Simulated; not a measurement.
# Br2F6Rb2Pb2, r2SCAN with spin-orbit coupling: a self-consistent calculation at fixed positions

Program: an electronic-structure code (development build), plane waves with its own PAW datasets. The cell is a known structure type with other elements put in, then strained and with its atoms displaced. It was generated, and needn't be a real material.

## Input

Lengths are in Å, energies in eV and positions fractional. Keys for the starting density, mixing and convergence are left out.

```yaml
crystal:
  lattice:
    - [7.828796, -0.087788, 0.098377]
    - [-1.11592, 4.346753, -0.03494]
    - [-2.95347, -2.422978, 8.016264]
  atoms:
    - { symbol: Br, position: [0.745023, 0.425327, 0.056772] }
    - { symbol: Br, position: [0.213191, 0.545553, 0.908219] }
    - { symbol: F, position: [0.45582, 0.430124, 0.340536] }
    - { symbol: F, position: [0.582372, 0.631004, 0.679948] }
    - { symbol: Rb, position: [0.667397, 0.982254, 0.338308] }
    - { symbol: Rb, position: [0.313949, 0.023518, 0.667416] }
    - { symbol: Pb, position: [0.188788, 0.309974, 0.224401] }
    - { symbol: Pb, position: [0.833512, 0.701889, 0.797222] }
    - { symbol: F, position: [0.132863, 0.322417, 0.421477] }
    - { symbol: F, position: [0.88093, 0.684167, 0.59504] }
    - { symbol: F, position: [0.236525, 0.760549, 0.291054] }
    - { symbol: F, position: [0.756377, 0.228224, 0.696131] }
kpoints:
  mp_grid: { grid: [3, 4, 3], shift: [0.5, 0.0, 0.0] }
magnetization:
  noncollinear: true
  spin_orbit: true
scf:
  occupations: { method: fermi_dirac }
hamiltonian:
  pseudopotentials: { kind: paw_fr }
  xc: r2scan
basis:
  ecutwfc: 500
```

## Result

- Free energy: -40764.3886 eV per cell, -3397.0324 eV per atom (its zero depends on the PAW datasets)
- Energy extrapolated to zero smearing: -40764.3102 eV per cell
- Valence electrons: 102
- k-points at the start of the run: 19
- Spin: spinor wavefunctions, with every site's spin moment under 0.01 μB

Electrons near each atom are the smooth valence density's integral over a sphere (radii in Å: Br 1.40, F 0.96, Rb 1.40, Pb 1.40). The spheres may overlap, only waves up to 11 Å⁻¹ are summed, and the values aren't ionic charges.

| Atom | Electrons |
|---|---|
| Br 1 | 6.01 |
| Br 2 | 6.02 |
| F 3 | 6.81 |
| F 4 | 6.84 |
| Rb 5 | 7.46 |
| Rb 6 | 7.45 |
| Pb 7 | 12.66 |
| Pb 8 | 12.59 |
| F 9 | 6.78 |
| F 10 | 6.76 |
| F 11 | 6.81 |
| F 12 | 6.77 |

Long-wave Fourier components of the smooth valence density, as its integral over the cell times exp(-iG·r), in electrons:

| h k l | d, Å | Re | Im |
|---|---|---|---|
| 0 0 1 | 8.041 | -13.5 | 1.83 |
| 1 0 0 | 6.972 | 3.09 | 0.10 |
| 1 0 -1 | 6.707 | 31.0 | -1.60 |
| 1 0 1 | 4.479 | -21.5 | 3.90 |
| 1 0 -2 | 4.271 | -4.34 | 2.06 |
| 1 -1 0 | 4.258 | 9.86 | 0.05 |
| 0 1 -1 | 4.225 | 12.5 | -0.43 |
| 0 1 0 | 4.139 | -16.9 | 1.27 |
| 0 0 2 | 4.020 | -27.9 | 2.94 |
| 1 -1 1 | 3.874 | 15.3 | -2.28 |
| 2 0 -1 | 3.776 | 14.1 | 1.25 |
| 1 -1 -1 | 3.661 | -23.2 | -1.85 |
| 2 0 0 | 3.486 | -26.8 | -3.71 |
| 0 1 -2 | 3.438 | -0.24 | 0.25 |

A later search on this cell and these settings reached a lower state, so the state above isn't the ground state.
